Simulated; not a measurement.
# ZnCa2N2, PBE: a self-consistent calculation at fixed positions

Program: an electronic-structure code (development build), plane waves with its own PAW datasets. The cell matches entry 1005002 of the Crystallography Open Database, at 1.010 times its volume per atom.

## Input

Lengths are in Å, energies in eV and positions fractional. Keys for the starting density, mixing and convergence are left out.

```yaml
crystal:
  lattice:
    - [0.0, 3.59567, 0.0]
    - [3.59567, 0.0, 0.0]
    - [1.797835, 1.797835, -6.350644]
  atoms:
    - { symbol: Zn, position: [0.0, 0.0, 0.0] }
    - { symbol: Ca, position: [0.336, 0.336, 0.328] }
    - { symbol: Ca, position: [0.664, 0.664, 0.672] }
    - { symbol: "N", position: [0.1455, 0.1455, 0.709] }
    - { symbol: "N", position: [0.8545, 0.8545, 0.291] }
kpoints:
  mp_grid: { grid: [5, 5, 3], shift: [0.5, 0.5, 0.0] }
magnetization:
  spin_polarized: false
scf:
  occupations: { method: fermi_dirac }
  lower_state_search: "off"
hamiltonian:
  pseudopotentials: { kind: paw }
  xc: pbe
basis:
  ecutwfc: 420
```

## Result

- Free energy: -7724.2665 eV per cell, -1544.8533 eV per atom (its zero depends on the PAW datasets)
- Energy extrapolated to zero smearing: -7724.2656 eV per cell
- Valence electrons: 42
- k-points at the start of the run: 24
- Spin: not polarised

Electrons near each atom are the smooth valence density's integral over a sphere (radii in Å: Zn 1.40, Ca 1.40, N 1.02). The spheres may overlap, only waves up to 11 Å⁻¹ are summed, and the values aren't ionic charges.

| Atom | Electrons |
|---|---|
| Zn 1 | 11.91 |
| Ca 2 | 8.58 |
| Ca 3 | 8.58 |
| N 4 | 4.79 |
| N 5 | 4.79 |

Long-wave Fourier components of the smooth valence density, as the integral over the cell of the density times exp(-iG·r), in electrons:

| h k l | d, Å | Re | Im |
|---|---|---|---|
| 0 0 1 | 6.351 | 0.39 | 0.00 |
| 0 1 0 | 3.460 | 7.37 | 0.00 |
| 0 1 1 | 3.460 | 7.37 | 0.00 |
| 1 0 0 | 3.460 | 7.37 | 0.00 |
| 1 0 1 | 3.460 | 7.37 | 0.00 |
| 0 0 2 | 3.175 | -4.63 | 0.00 |
| 0 1 2 | 2.741 | 12.5 | 0.00 |
| 0 1 -1 | 2.741 | 12.5 | 0.00 |
| 1 0 2 | 2.741 | 12.5 | 0.00 |
| 1 0 -1 | 2.741 | 12.5 | 0.00 |
| 1 1 1 | 2.542 | 23.1 | 0.00 |
| 1 -1 0 | 2.542 | 23.1 | 0.00 |
| 1 1 0 | 2.360 | 1.57 | 0.00 |
| 1 1 2 | 2.360 | 1.57 | 0.00 |

This state isn't known to be the ground state.
